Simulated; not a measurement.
# In2S4Hg2, r2SCAN: a self-consistent calculation at fixed positions

Program: an electronic-structure code (development build), plane waves with its own PAW datasets. The cell is a known structure type with other elements put in, at an estimated volume, with no exact symmetry. It was generated, and needn't be a real material.

## Input

Lengths are in Å, energies in eV and positions fractional. Keys for the starting density, mixing and convergence are left out.

```yaml
crystal:
  lattice:
    - [-3.85760094, 3.86287861, 3.28582597]
    - [3.84857408, -3.86593157, 3.27877574]
    - [3.86235344, 3.87068408, -3.28942811]
  atoms:
    - { symbol: In, position: [0.749402, 0.252076, 0.492117] }
    - { symbol: In, position: [0.243276, 0.743887, 0.503479] }
    - { symbol: S, position: [0.677429, 0.182253, 0.852183] }
    - { symbol: S, position: [0.177113, 0.319871, 0.504644] }
    - { symbol: S, position: [0.330614, 0.838801, 0.163924] }
    - { symbol: S, position: [0.820346, 0.669587, 0.484176] }
    - { symbol: Hg, position: [0.250261, 0.244836, 0.992362] }
    - { symbol: Hg, position: [0.742518, 0.750861, 0.999982] }
kpoints:
  mp_grid: { grid: [4, 4, 4], shift: [0.5, 0.5, 0.0] }
magnetization:
  spin_polarized: false
scf:
  occupations: { method: fermi_dirac }
  lower_state_search: "off"
hamiltonian:
  pseudopotentials: { kind: paw }
  xc: r2scan
basis:
  ecutwfc: 500
```

## Result

- Free energy: -42504.7742 eV per cell, -5313.0968 eV per atom (its zero depends on the PAW datasets)
- Energy extrapolated to zero smearing: -42504.7113 eV per cell
- Valence electrons: 90
- k-points at the start of the run: 32
- Spin: not polarised

Electrons near each atom are the smooth valence density's integral over a sphere (radii in Å: In 1.40, S 1.32, Hg 1.40). The spheres may overlap, only waves up to 11 Å⁻¹ are summed, and the values aren't ionic charges.

| Atom | Electrons |
|---|---|
| In 1 | 11.49 |
| In 2 | 11.45 |
| S 3 | 5.20 |
| S 4 | 5.22 |
| S 5 | 5.27 |
| S 6 | 5.26 |
| Hg 7 | 18.39 |
| Hg 8 | 18.39 |

Long-wave Fourier components of the smooth valence density, as its integral over the cell times exp(-iG·r), in electrons:

| h k l | d, Å | Re | Im |
|---|---|---|---|
| 0 0 1 | 5.464 | 8.82 | -0.07 |
| 1 -1 0 | 5.457 | 9.21 | -0.43 |
| 0 1 -1 | 5.007 | 0.44 | 0.07 |
| 1 0 -1 | 5.005 | -2.84 | 0.21 |
| 1 0 0 | 5.002 | -0.66 | 0.13 |
| 0 1 0 | 4.992 | 0.26 | -0.41 |
| 1 -1 1 | 3.867 | 38.7 | 1.44 |
| 1 -1 -1 | 3.856 | 39.6 | -0.63 |
| 1 1 -1 | 3.282 | -30.6 | -0.89 |
| 0 1 -2 | 3.062 | -9.53 | -0.07 |
| 1 0 -2 | 3.059 | 7.95 | 0.27 |
| 2 -1 0 | 3.058 | 5.96 | -0.11 |
| 1 0 1 | 3.057 | -7.25 | 0.33 |
| 1 -2 1 | 3.057 | 7.79 | 0.03 |

This state isn't known to be the ground state.
